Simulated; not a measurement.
# Sr6Ga2N6C, r2SCAN: a self-consistent calculation at fixed positions

Program: an electronic-structure code (development build), plane waves with its own PAW datasets. The cell is a crystal's, with a point defect. It was generated, and needn't be a real material.

## Input

Lengths are in Å, energies in eV and positions fractional. Keys for the starting density, mixing and convergence are left out.

```yaml
crystal:
  lattice:
    - [7.564524, -0.084318, -0.016196]
    - [-3.855283, 6.518106, -0.05946]
    - [-0.011553, -0.055647, 5.414823]
  atoms:
    - { symbol: Sr, position: [0.337104, 0.275583, 0.233784] }
    - { symbol: Sr, position: [0.069069, 0.327125, 0.760576] }
    - { symbol: Sr, position: [0.737244, 0.089165, 0.246682] }
    - { symbol: Sr, position: [0.648924, 0.710096, 0.767978] }
    - { symbol: Sr, position: [0.918073, 0.627241, 0.198641] }
    - { symbol: Sr, position: [0.314553, 0.945797, 0.767745] }
    - { symbol: Ga, position: [0.334627, 0.668194, 0.240352] }
    - { symbol: Ga, position: [0.650232, 0.319649, 0.740514] }
    - { symbol: "N", position: [0.111642, 0.40309, 0.2599] }
    - { symbol: "N", position: [0.685975, 0.083906, 0.724321] }
    - { symbol: "N", position: [0.566689, 0.686792, 0.270099] }
    - { symbol: "N", position: [0.921206, 0.608254, 0.790252] }
    - { symbol: "N", position: [0.321809, 0.936089, 0.266622] }
    - { symbol: "N", position: [0.38236, 0.299838, 0.761981] }
    - { symbol: C, position: [0.040446, 0.968717, 0.593205] }
kpoints:
  mp_grid: { grid: [3, 3, 4], shift: [0.5, 0.5, 0.0] }
magnetization:
  spin_polarized: false
scf:
  occupations: { method: fermi_dirac }
  lower_state_search: "off"
hamiltonian:
  pseudopotentials: { kind: paw }
  xc: r2scan
total_charge: -1
basis:
  ecutwfc: 500
```

## Result

- Free energy: -31464.8639 eV per cell, -2097.6576 eV per atom (its zero depends on the PAW datasets)
- Energy extrapolated to zero smearing: -31464.7563 eV per cell
- Valence electrons: 121
- k-points at the start of the run: 19
- Spin: not polarised

Electrons near each atom are the smooth valence density's integral over a sphere (radii in Å: Sr 1.40, Ga 1.40, N 1.02, C 1.06). The spheres may overlap, only waves up to 11 Å⁻¹ are summed, and the values aren't ionic charges.

| Atom | Electrons |
|---|---|
| Sr 1 | 8.24 |
| Sr 2 | 8.20 |
| Sr 3 | 8.15 |
| Sr 4 | 8.15 |
| Sr 5 | 8.25 |
| Sr 6 | 8.37 |
| Ga 7 | 13.34 |
| Ga 8 | 12.66 |
| N 9 | 4.90 |
| N 10 | 4.82 |
| N 11 | 4.96 |
| N 12 | 4.74 |
| N 13 | 4.70 |
| N 14 | 4.79 |
| C 15 | 3.29 |

Long-wave Fourier components of the smooth valence density, as its integral over the cell times exp(-iG·r), in electrons:

| h k l | d, Å | Re | Im |
|---|---|---|---|
| 1 -1 0 | 6.595 | -8.96 | -0.10 |
| 0 1 0 | 6.474 | -7.67 | -3.20 |
| 1 0 0 | 6.468 | -11.7 | -2.80 |
| 0 0 1 | 5.414 | 1.92 | 2.03 |
| 1 -1 1 | 4.198 | 17.8 | 0.64 |
| 0 1 -1 | 4.196 | -22.5 | -2.06 |
| 1 0 -1 | 4.181 | 17.8 | -0.37 |
| 1 -1 -1 | 4.171 | -21.4 | -3.98 |
| 1 0 1 | 4.122 | -17.7 | 0.13 |
| 0 1 1 | 4.111 | 11.9 | 6.19 |
| 1 -2 0 | 3.785 | -2.98 | -1.73 |
| 2 -1 0 | 3.781 | 1.19 | -2.51 |
| 1 1 0 | 3.713 | -3.19 | -1.06 |
| 2 -2 0 | 3.298 | -14.3 | 1.49 |

This state isn't known to be the ground state.
